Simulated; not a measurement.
# B6Th, PBE with spin-orbit coupling: a self-consistent calculation at fixed positions

Program: an electronic-structure code (development build), plane waves with its own PAW datasets. The cell is strained, with displaced atoms. It was generated, and needn't be a real material.

## Input

Lengths are in Å, energies in eV and positions fractional. Keys for the starting density, mixing and convergence are left out.

```yaml
crystal:
  lattice:
    - [4.034106, -0.019109, 0.001523]
    - [-0.019109, 4.034504, 0.014612]
    - [0.001523, 0.014612, 4.022977]
  atoms:
    - { symbol: B, position: [0.220106, 0.498824, 0.473452] }
    - { symbol: B, position: [0.48756, 0.218728, 0.46168] }
    - { symbol: B, position: [0.804917, 0.48966, 0.467799] }
    - { symbol: B, position: [0.488579, 0.849988, 0.524703] }
    - { symbol: B, position: [0.503349, 0.520722, 0.200511] }
    - { symbol: B, position: [0.519481, 0.516593, 0.829472] }
    - { symbol: Th, position: [0.020133, 0.002514, 0.002062] }
kpoints:
  mp_grid: { grid: [5, 5, 5], shift: [0.0, 0.0, 0.5] }
magnetization:
  noncollinear: true
  spin_orbit: true
scf:
  occupations: { method: gaussian, width: 0.2232 }
hamiltonian:
  pseudopotentials: { kind: paw_fr }
  xc: pbe
basis:
  ecutwfc: 420
```

## Result

- Free energy: -14244.0960 eV per cell, -2034.8709 eV per atom (its zero depends on the PAW datasets)
- Energy extrapolated to zero smearing: -14244.0757 eV per cell
- Valence electrons: 30
- k-points at the start of the run: 63
- Spin: spinor wavefunctions, with every site's spin moment under 0.01 μB

Electrons near each atom are the smooth valence density's integral over a sphere (radii in Å: B 1.15, Th 1.40). The spheres may overlap, only waves up to 11 Å⁻¹ are summed, and the values aren't ionic charges.

| Atom | Electrons |
|---|---|
| B 1 | 3.89 |
| B 2 | 4.12 |
| B 3 | 3.63 |
| B 4 | 3.57 |
| B 5 | 4.20 |
| B 6 | 3.55 |
| Th 7 | 8.60 |

Long-wave Fourier components of the smooth valence density, as its integral over the cell times exp(-iG·r), in electrons:

| h k l | d, Å | Re | Im |
|---|---|---|---|
| 0 1 0 | 4.034 | -0.22 | -0.14 |
| 1 0 0 | 4.034 | -0.81 | -0.91 |
| 0 0 1 | 4.023 | -0.10 | -1.18 |
| 1 -1 0 | 2.866 | 4.31 | -0.53 |
| 0 1 1 | 2.859 | 3.47 | 1.13 |
| 1 0 1 | 2.850 | 4.11 | 0.04 |
| 1 0 -1 | 2.847 | 4.31 | -0.15 |
| 1 1 0 | 2.839 | 4.25 | -0.76 |
| 0 1 -1 | 2.838 | 4.35 | -0.22 |
| 1 -1 -1 | 2.339 | 4.27 | 0.09 |
| 1 -1 1 | 2.329 | 3.70 | -0.15 |
| 1 1 1 | 2.326 | 4.23 | -0.73 |
| 1 1 -1 | 2.313 | 3.42 | -0.51 |
| 0 2 0 | 2.017 | 2.78 | 0.11 |

This state isn't known to be the ground state.
